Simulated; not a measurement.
# Na2Eu2As2S8, PBE: a self-consistent calculation at fixed positions

Program: an electronic-structure code (development build), plane waves with its own PAW datasets. The cell is a slab in vacuum. It was generated, and needn't be a real material.

## Input

Lengths are in Å, energies in eV and positions fractional. Keys for the starting density, mixing and convergence are left out.

```yaml
crystal:
  lattice:
    - [5.903788, 0.0, 0.0]
    - [-2.221476, -5.640578, 0.0]
    - [0.0, 0.0, 20.19571]
  atoms:
    - { symbol: Na, position: [0.431813, 0.793504, 0.031911] }
    - { symbol: Na, position: [0.79585, 0.382128, 0.29078] }
    - { symbol: Eu, position: [0.060312, 0.017937, 0.418029] }
    - { symbol: Eu, position: [0.04066, 0.019774, 0.17294] }
    - { symbol: As, position: [0.386628, 0.772642, 0.294881] }
    - { symbol: As, position: [0.813317, 0.335105, 0.043977] }
    - { symbol: S, position: [0.194007, 0.55402, 0.39203] }
    - { symbol: S, position: [0.621464, 0.127147, 0.451941] }
    - { symbol: S, position: [0.201671, 0.605715, 0.201348] }
    - { symbol: S, position: [0.608089, 0.187781, 0.137382] }
    - { symbol: S, position: [0.757199, 0.834412, 0.288807] }
    - { symbol: S, position: [0.878127, 0.715381, 0.040814] }
    - { symbol: S, position: [0.134254, 0.303099, 0.041231] }
    - { symbol: S, position: [0.316779, 0.089293, 0.303966] }
kpoints:
  mp_grid: { grid: [4, 3, 1], shift: [0.5, 0.0, 0.0] }
magnetization:
  spin_polarized: false
scf:
  occupations: { method: fermi_dirac }
  lower_state_search: "off"
hamiltonian:
  pseudopotentials: { kind: paw }
  xc: pbe
basis:
  ecutwfc: 420
```

## Result

- Free energy: -37430.9077 eV per cell, -2673.6363 eV per atom (its zero depends on the PAW datasets)
- Energy extrapolated to zero smearing: -37429.9880 eV per cell
- Valence electrons: 130
- k-points at the start of the run: 6
- Spin: not polarised

Electrons near each atom are the smooth valence density's integral over a sphere (radii in Å: Na 1.40, Eu 1.40, As 1.40, S 1.32). The spheres may overlap, only waves up to 11 Å⁻¹ are summed, and the values aren't ionic charges.

| Atom | Electrons |
|---|---|
| Na 1 | 8.18 |
| Na 2 | 8.25 |
| Eu 3 | 14.61 |
| Eu 4 | 14.59 |
| As 5 | 14.59 |
| As 6 | 14.62 |
| S 7 | 5.16 |
| S 8 | 5.06 |
| S 9 | 5.30 |
| S 10 | 5.31 |
| S 11 | 5.50 |
| S 12 | 5.33 |
| S 13 | 5.56 |
| S 14 | 5.50 |

Long-wave Fourier components of the smooth valence density, as its integral over the cell times exp(-iG·r), in electrons:

| h k l | d, Å | Re | Im |
|---|---|---|---|
| 0 0 1 | 20.196 | 13.2 | -81.5 |
| 0 0 2 | 10.098 | 0.60 | 1.99 |
| 0 0 3 | 6.732 | 22.7 | -21.8 |
| 0 1 0 | 5.641 | 19.6 | -1.09 |
| 1 0 0 | 5.493 | 16.9 | -3.00 |
| 0 1 1 | 5.433 | -8.47 | -19.5 |
| 0 1 -1 | 5.433 | -17.1 | 10.1 |
| 1 0 1 | 5.301 | -4.70 | 3.04 |
| 1 0 -1 | 5.301 | 9.23 | 21.4 |
| 0 0 4 | 5.049 | 12.2 | -14.9 |
| 1 -1 0 | 4.944 | -13.9 | 4.61 |
| 0 1 2 | 4.924 | -12.6 | -9.73 |
| 0 1 -2 | 4.924 | 5.67 | -17.3 |
| 1 0 2 | 4.825 | 16.1 | 5.13 |

This state isn't known to be the ground state.
